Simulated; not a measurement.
# Ba2Ti2S4, revPBE with spin-orbit coupling: a self-consistent calculation at fixed positions

Program: an electronic-structure code (development build), plane waves with its own PAW datasets. The cell is a known structure type with other elements put in, at an estimated volume. It was generated, and needn't be a real material.

## Input

Lengths are in Å, energies in eV and positions fractional. Keys for the starting density, mixing and convergence are left out.

```yaml
crystal:
  lattice:
    - [4.33277091, 0.0, 0.0]
    - [0.0, 4.87561384, 0.0]
    - [0.0, 0.0, 9.60285564]
  atoms:
    - { symbol: Ba, position: [0.25, 0.75, 0.32245] }
    - { symbol: Ba, position: [0.75, 0.25, 0.67755] }
    - { symbol: Ti, position: [0.75, 0.25, 0.0906], spin: 1, spin_axis: [0.0, 0.0, 1.0] }
    - { symbol: Ti, position: [0.25, 0.75, 0.9094], spin: -1, spin_axis: [0.0, 0.0, 1.0] }
    - { symbol: S, position: [0.75, 0.75, 0.0557] }
    - { symbol: S, position: [0.25, 0.25, 0.9443] }
    - { symbol: S, position: [0.75, 0.25, 0.3473] }
    - { symbol: S, position: [0.25, 0.75, 0.6527] }
kpoints:
  mp_grid: { grid: [4, 4, 2], shift: [0.5, 0.0, 0.5] }
magnetization:
  noncollinear: true
  spin_orbit: true
scf:
  occupations: { method: fermi_dirac, width: 0.0275 }
hamiltonian:
  pseudopotentials: { kind: paw_fr }
  xc: revpbe
basis:
  ecutwfc: 420
```

## Result

- Free energy: -20558.6545 eV per cell, -2569.8318 eV per atom (its zero depends on the PAW datasets)
- Energy extrapolated to zero smearing: -20558.6454 eV per cell
- Valence electrons: 68
- k-points at the start of the run: 8
- Spin: spinor wavefunctions
- Total spin moment of the cell: about (0.0, 0.0, 0.0) μB

Electrons near each atom are the smooth valence density's integral over a sphere (radii in Å: Ba 1.40, Ti 1.40, S 1.32). The spheres may overlap, only waves up to 11 Å⁻¹ are summed, and the values aren't ionic charges. The spin moments are the program's own, under a smooth weight round each atom that overlaps its neighbours', so an atom can show some of a neighbour's spin and they needn't add up to the total.

| Atom | Electrons | Spin moment (x, y, z), μB |
|---|---|---|
| Ba 1 | 7.36 | 0.00, 0.00, 0.01 |
| Ba 2 | 7.36 | 0.00, 0.00, -0.01 |
| Ti 3 | 10.87 | 0.00, 0.00, 0.93 |
| Ti 4 | 10.87 | 0.00, 0.00, -0.93 |
| S 5 | 5.49 | 0.00, 0.00, 0.00 |
| S 6 | 5.49 | 0.00, 0.00, 0.00 |
| S 7 | 5.36 | 0.00, 0.00, 0.01 |
| S 8 | 5.36 | 0.00, 0.00, -0.01 |

Long-wave Fourier components of the smooth valence density, as its integral over the cell times exp(-iG·r), in electrons:

| h k l | d, Å | Re | Im |
|---|---|---|---|
| 0 0 1 | 9.603 | 15.3 | 0.00 |
| 0 0 2 | 4.801 | 4.05 | 0.00 |
| 0 1 1 | 4.347 | -3.76 | 0.00 |
| 0 1 -1 | 4.347 | 3.76 | 0.00 |
| 1 0 1 | 3.949 | 9.22 | 0.00 |
| 1 0 -1 | 3.949 | -9.22 | 0.00 |
| 0 1 2 | 3.421 | -10.8 | 0.00 |
| 0 1 -2 | 3.421 | 10.8 | 0.00 |
| 1 1 0 | 3.239 | 23.3 | 0.00 |
| 1 -1 0 | 3.239 | -23.3 | 0.00 |
| 1 0 2 | 3.217 | 18.3 | 0.00 |
| 1 0 -2 | 3.217 | -18.3 | 0.00 |
| 0 0 3 | 3.201 | 14.2 | 0.00 |
| 1 1 1 | 3.069 | 0.92 | 0.00 |

This state isn't known to be the ground state.
